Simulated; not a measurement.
# YTl3, PBE: a self-consistent calculation at fixed positions

Program: an electronic-structure code (development build), plane waves with its own PAW datasets. The cell is a known structure type with other elements put in, then strained and with its atoms displaced. It was generated, and needn't be a real material.

## Input

Lengths are in Å, energies in eV and positions fractional. Keys for the starting density, mixing and convergence are left out.

```yaml
crystal:
  lattice:
    - [4.560706, -0.002598, -0.003921]
    - [-0.002598, 4.562968, 0.001456]
    - [-0.003921, 0.001456, 4.565076]
  atoms:
    - { symbol: "Y", position: [0.959827, 0.010451, 0.980319] }
    - { symbol: Tl, position: [0.026174, 0.512381, 0.494084] }
    - { symbol: Tl, position: [0.534468, 0.971397, 0.541479] }
    - { symbol: Tl, position: [0.491646, 0.539338, 0.992167] }
kpoints:
  mp_grid: { grid: [4, 4, 4], shift: [0.0, 0.0, 0.0] }
magnetization:
  spin_polarized: false
scf:
  occupations: { method: fermi_dirac }
  lower_state_search: "off"
hamiltonian:
  pseudopotentials: { kind: paw }
  xc: pbe
basis:
  ecutwfc: 420
```

## Result

- Free energy: -38181.1787 eV per cell, -9545.2947 eV per atom (its zero depends on the PAW datasets)
- Energy extrapolated to zero smearing: -38181.1488 eV per cell
- Valence electrons: 50
- k-points at the start of the run: 36
- Spin: not polarised

Electrons near each atom are the smooth valence density's integral over a sphere (radii in Å: Y 1.40, Tl 1.40). The spheres may overlap, only waves up to 11 Å⁻¹ are summed, and the values aren't ionic charges.

| Atom | Electrons |
|---|---|
| Y 1 | 8.97 |
| Tl 2 | 11.42 |
| Tl 3 | 11.48 |
| Tl 4 | 11.45 |

Long-wave Fourier components of the smooth valence density, as its integral over the cell times exp(-iG·r), in electrons:

| h k l | d, Å | Re | Im |
|---|---|---|---|
| 0 0 1 | 4.565 | -1.75 | 3.54 |
| 0 1 0 | 4.563 | -1.87 | 4.31 |
| 1 0 0 | 4.561 | -2.16 | 1.91 |
| 1 0 -1 | 3.229 | -1.74 | 2.52 |
| 0 1 1 | 3.228 | -1.69 | 2.13 |
| 1 -1 0 | 3.228 | -1.85 | 7.48 |
| 0 1 -1 | 3.226 | -0.96 | -2.91 |
| 1 1 0 | 3.224 | -1.87 | 1.71 |
| 1 0 1 | 3.224 | -3.01 | -1.12 |
| 1 -1 -1 | 2.638 | 21.8 | 0.79 |
| 1 1 -1 | 2.634 | 21.5 | -1.46 |
| 1 -1 1 | 2.633 | 20.1 | 0.01 |
| 1 1 1 | 2.632 | 21.4 | -2.43 |
| 0 0 2 | 2.283 | 17.1 | -0.67 |

This state isn't known to be the ground state.
